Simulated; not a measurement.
# Mg2Zn2Ag4, PBE: a self-consistent calculation at fixed positions

Program: an electronic-structure code (development build), plane waves with its own PAW datasets. The cell is strained, with displaced atoms. It was generated, and needn't be a real material.

## Input

Lengths are in Å, energies in eV and positions fractional. Keys for the starting density, mixing and convergence are left out.

```yaml
crystal:
  lattice:
    - [-5.873126, 3.254935, 3.053469]
    - [2.940035, -0.023686, 3.084099]
    - [2.945715, 3.302604, -0.029366]
  atoms:
    - { symbol: Mg, position: [0.995644, 0.99969, 0.971104] }
    - { symbol: Mg, position: [0.56241, 0.524539, 0.511593] }
    - { symbol: Zn, position: [0.268696, 0.75262, 0.748401] }
    - { symbol: Zn, position: [0.737861, 0.288688, 0.196343] }
    - { symbol: Ag, position: [0.087419, 0.316654, 0.431498] }
    - { symbol: Ag, position: [0.614604, 0.921859, 0.851865] }
    - { symbol: Ag, position: [0.377854, 0.158054, 0.112451] }
    - { symbol: Ag, position: [0.880082, 0.675348, 0.65165] }
kpoints:
  mp_grid: { grid: [3, 5, 5], shift: [0.0, 0.0, 0.0] }
magnetization:
  spin_polarized: false
scf:
  occupations: { method: fermi_dirac }
  lower_state_search: "off"
hamiltonian:
  pseudopotentials: { kind: paw }
  xc: pbe
basis:
  ecutwfc: 420
```

## Result

- Free energy: -40846.2879 eV per cell, -5105.7860 eV per atom (its zero depends on the PAW datasets)
- Energy extrapolated to zero smearing: -40846.2533 eV per cell
- Valence electrons: 120
- k-points at the start of the run: 38
- Spin: not polarised

Electrons near each atom are the smooth valence density's integral over a sphere (radii in Å: Mg 1.40, Zn 1.40, Ag 1.40). The spheres may overlap, only waves up to 11 Å⁻¹ are summed, and the values aren't ionic charges.

| Atom | Electrons |
|---|---|
| Mg 1 | 9.53 |
| Mg 2 | 9.49 |
| Zn 3 | 11.42 |
| Zn 4 | 11.61 |
| Ag 5 | 18.32 |
| Ag 6 | 18.41 |
| Ag 7 | 18.26 |
| Ag 8 | 18.45 |

Long-wave Fourier components of the smooth valence density, as its integral over the cell times exp(-iG·r), in electrons:

| h k l | d, Å | Re | Im |
|---|---|---|---|
| 1 0 0 | 7.099 | 0.48 | 6.03 |
| 0 0 1 | 3.930 | 1.05 | 10.7 |
| 0 1 0 | 3.740 | 6.23 | -4.15 |
| 1 0 -1 | 3.601 | -9.45 | -2.32 |
| 1 -1 -1 | 3.592 | -1.32 | -4.31 |
| 1 -1 0 | 3.592 | 0.68 | -3.81 |
| 0 1 1 | 3.559 | -9.83 | 0.47 |
| 2 0 0 | 3.550 | 4.63 | -2.62 |
| 1 0 1 | 3.296 | -22.3 | 1.47 |
| 1 1 0 | 3.083 | -17.5 | -3.22 |
| 2 -1 -1 | 2.940 | -17.4 | -21.3 |
| 1 1 1 | 2.886 | -3.56 | 6.25 |
| 2 -1 0 | 2.849 | 10.2 | 3.84 |
| 2 0 -1 | 2.782 | -5.12 | 8.97 |

This state isn't known to be the ground state.
